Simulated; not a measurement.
# Eu2Cl2F4H4, r2SCAN: a self-consistent calculation at fixed positions

Program: an electronic-structure code (development build), plane waves with its own PAW datasets. The cell is a known structure type with other elements put in, then strained and with its atoms displaced. It was generated, and needn't be a real material.

## Input

Lengths are in Å, energies in eV and positions fractional. Keys for the starting density, mixing and convergence are left out.

```yaml
crystal:
  lattice:
    - [6.332505, 0.000641, -4.8e-05]
    - [0.000394, 3.887535, 0.000227]
    - [-2.599171, 0.00011, 6.414133]
  atoms:
    - { symbol: Eu, position: [0.308763, 0.246212, 0.124959] }
    - { symbol: Eu, position: [0.692395, 0.756654, 0.86909] }
    - { symbol: Cl, position: [0.243154, 0.744268, 0.437943] }
    - { symbol: Cl, position: [0.752021, 0.254136, 0.559169] }
    - { symbol: F, position: [0.099437, 0.745473, 0.917486] }
    - { symbol: F, position: [0.907222, 0.24182, 0.079225] }
    - { symbol: F, position: [0.569656, 0.747148, 0.165349] }
    - { symbol: F, position: [0.430441, 0.253637, 0.83379] }
    - { symbol: H, position: [0.066058, 0.749852, 0.766835] }
    - { symbol: H, position: [0.929673, 0.259806, 0.232337] }
    - { symbol: H, position: [0.67367, 0.746119, 0.302222] }
    - { symbol: H, position: [0.313522, 0.242732, 0.695053] }
kpoints:
  mp_grid: { grid: [3, 5, 3], shift: [0.0, 0.5, 0.5] }
magnetization:
  spin_polarized: false
scf:
  occupations: { method: fermi_dirac }
  lower_state_search: standard
hamiltonian:
  pseudopotentials: { kind: paw }
  xc: r2scan
basis:
  ecutwfc: 500
```

## Result

- Free energy: -23019.8435 eV per cell, -1918.3203 eV per atom (its zero depends on the PAW datasets)
- Energy extrapolated to zero smearing: -23019.6266 eV per cell
- Valence electrons: 80
- k-points at the start of the run: 23
- Spin: not polarised

Electrons near each atom are the smooth valence density's integral over a sphere (radii in Å: Eu 1.40, Cl 1.28, F 0.96, H 0.66). The spheres may overlap, only waves up to 11 Å⁻¹ are summed, and the values aren't ionic charges.

| Atom | Electrons |
|---|---|
| Eu 1 | 14.92 |
| Eu 2 | 14.90 |
| Cl 3 | 6.23 |
| Cl 4 | 6.23 |
| F 5 | 6.88 |
| F 6 | 6.86 |
| F 7 | 6.91 |
| F 8 | 6.88 |
| H 9 | 0.97 |
| H 10 | 0.89 |
| H 11 | 1.12 |
| H 12 | 0.99 |

Long-wave Fourier components of the smooth valence density, as its integral over the cell times exp(-iG·r), in electrons:

| h k l | d, Å | Re | Im |
|---|---|---|---|
| 0 0 1 | 6.414 | 26.6 | 0.40 |
| 1 0 0 | 5.869 | -10.0 | -0.19 |
| 1 0 -1 | 5.473 | 9.17 | -0.39 |
| 0 1 0 | 3.888 | 0.35 | -0.07 |
| 1 0 1 | 3.694 | -12.3 | -0.46 |
| 1 0 -2 | 3.403 | 15.0 | -0.82 |
| 0 1 1 | 3.325 | -7.48 | -0.28 |
| 0 1 -1 | 3.324 | 8.89 | -0.29 |
| 1 1 0 | 3.241 | -10.4 | 0.44 |
| 1 -1 0 | 3.241 | 10.4 | 0.40 |
| 0 0 2 | 3.207 | 3.44 | 0.14 |
| 1 1 -1 | 3.170 | -7.34 | 0.60 |
| 1 -1 -1 | 3.169 | 8.26 | 0.40 |
| 2 0 -1 | 3.154 | -3.85 | 0.79 |

This state isn't known to be the ground state.
